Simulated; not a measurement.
# Rb, r2SCAN: a self-consistent calculation at fixed positions

Program: an electronic-structure code (development build), plane waves with its own PAW datasets. The cell is a known structure type with other elements put in, at an estimated volume. It was generated, and needn't be a real material.

## Input

Lengths are in Å, energies in eV and positions fractional. Keys for the starting density, mixing and convergence are left out.

```yaml
crystal:
  lattice:
    - [-2.924475, 2.924475, 2.924475]
    - [2.924475, -2.924475, 2.924475]
    - [2.924475, 2.924475, -2.924475]
  atoms:
    - { symbol: Rb, position: [0.0, 0.0, 0.0] }
kpoints:
  mp_grid: { grid: [4, 4, 4], shift: [0.0, 0.0, 0.0] }
magnetization:
  spin_polarized: false
scf:
  occupations: { method: gaussian, width: 0.1692 }
  lower_state_search: "off"
hamiltonian:
  pseudopotentials: { kind: paw }
  xc: r2scan
basis:
  ecutwfc: 500
```

## Result

- Free energy: -3277.9583 eV per cell, -3277.9583 eV per atom (its zero depends on the PAW datasets)
- Energy extrapolated to zero smearing: -3277.9405 eV per cell
- Valence electrons: 9
- k-points at the start of the run: 8
- Spin: not polarised

Electrons near each atom are the smooth valence density's integral over a sphere (radii in Å: Rb 1.40). The spheres may overlap, only waves up to 11 Å⁻¹ are summed, and the values aren't ionic charges.

| Atom | Electrons |
|---|---|
| Rb 1 | 7.43 |

Long-wave Fourier components of the smooth valence density, as its integral over the cell times exp(-iG·r), in electrons:

| h k l | d, Å | Re | Im |
|---|---|---|---|
| 0 0 1 | 4.136 | 5.65 | 0.00 |
| 0 1 0 | 4.136 | 5.65 | 0.00 |
| 0 1 -1 | 4.136 | 5.65 | 0.00 |
| 1 0 0 | 4.136 | 5.65 | 0.00 |
| 1 0 -1 | 4.136 | 5.65 | 0.00 |
| 1 -1 0 | 4.136 | 5.65 | 0.00 |
| 1 1 -1 | 2.925 | 4.07 | 0.00 |
| 1 -1 1 | 2.925 | 4.07 | 0.00 |
| 1 -1 -1 | 2.925 | 4.07 | 0.00 |
| 0 1 1 | 2.388 | 2.91 | 0.00 |
| 0 1 -2 | 2.388 | 2.91 | 0.00 |
| 1 0 1 | 2.388 | 2.91 | 0.00 |
| 1 0 -2 | 2.388 | 2.91 | 0.00 |
| 1 -2 0 | 2.388 | 2.91 | 0.00 |

This state isn't known to be the ground state.
